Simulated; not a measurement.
# C4S8, a composed functional: a self-consistent calculation at fixed positions

Program: an electronic-structure code (development build), plane waves with its own PAW datasets. The cell is a slab in vacuum. It was generated, and needn't be a real material.

## Input

Lengths are in Å, energies in eV and positions fractional. Keys for the starting density, mixing and convergence are left out.

```yaml
crystal:
  lattice:
    - [4.244628, 0.0, 0.0]
    - [0.022784, 8.928223, 0.0]
    - [0.0, 0.0, 24.39800747]
  atoms:
    - { symbol: C, position: [0.086661, 0.505371, 0.42865987] }
    - { symbol: C, position: [0.220406, 0.522565, 0.60075125] }
    - { symbol: C, position: [0.523927, 0.001972, 0.34838911] }
    - { symbol: C, position: [0.672826, 0.009871, 0.51561403] }
    - { symbol: S, position: [0.916587, 0.886296, 0.46698219] }
    - { symbol: S, position: [0.058663, 0.905807, 0.63439701] }
    - { symbol: S, position: [0.844573, 0.391704, 0.48371185] }
    - { symbol: S, position: [0.954901, 0.398896, 0.6516109] }
    - { symbol: S, position: [0.249464, 0.132704, 0.39782541] }
    - { symbol: S, position: [0.393857, 0.148631, 0.56767087] }
    - { symbol: S, position: [0.343314, 0.632724, 0.37768197] }
    - { symbol: S, position: [0.486356, 0.64032, 0.54904054] }
kpoints:
  mp_grid: { grid: [4, 2, 1], shift: [0.0, 0.0, 0.0] }
magnetization:
  spin_polarized: false
scf:
  occupations: { method: fermi_dirac }
  lower_state_search: "off"
hamiltonian:
  pseudopotentials: { kind: paw }
  xc: { exchange: { slater: 0.87, b88: 0.13 }, correlation: pbe }
efield:
  axis: 3
  dipole_correction: true
basis:
  ecutwfc: 420
```

## Result

- Free energy: -7803.8942 eV per cell, -650.3245 eV per atom (its zero depends on the PAW datasets)
- Energy extrapolated to zero smearing: -7803.7428 eV per cell
- Valence electrons: 64
- k-points at the start of the run: 6
- Spin: not polarised

Electrons near each atom are the smooth valence density's integral over a sphere (radii in Å: C 1.06, S 1.32). The spheres may overlap, only waves up to 11 Å⁻¹ are summed, and the values aren't ionic charges.

| Atom | Electrons |
|---|---|
| C 1 | 3.15 |
| C 2 | 3.13 |
| C 3 | 2.95 |
| C 4 | 3.12 |
| S 5 | 4.95 |
| S 6 | 4.69 |
| S 7 | 4.90 |
| S 8 | 4.89 |
| S 9 | 4.91 |
| S 10 | 4.76 |
| S 11 | 4.90 |
| S 12 | 4.87 |

Long-wave Fourier components of the smooth valence density, as its integral over the cell times exp(-iG·r), in electrons:

| h k l | d, Å | Re | Im |
|---|---|---|---|
| 0 0 1 | 24.398 | -52.0 | 1.80 |
| 0 0 2 | 12.199 | 24.4 | -1.80 |
| 0 1 0 | 8.928 | -0.08 | 0.19 |
| 0 1 1 | 8.384 | 1.44 | -3.29 |
| 0 1 -1 | 8.384 | -1.05 | 2.87 |
| 0 0 3 | 8.133 | 1.17 | 0.18 |
| 0 1 2 | 7.205 | -1.47 | 3.18 |
| 0 1 -2 | 7.205 | 0.89 | -2.91 |
| 0 0 4 | 6.099 | -11.9 | 1.18 |
| 0 1 3 | 6.012 | -0.20 | 0.20 |
| 0 1 -3 | 6.012 | 0.02 | 0.10 |
| 0 1 4 | 5.036 | 2.45 | -3.64 |
| 0 1 -4 | 5.036 | -0.12 | 2.80 |
| 0 0 5 | 4.880 | 7.82 | -0.87 |

This state isn't known to be the ground state.
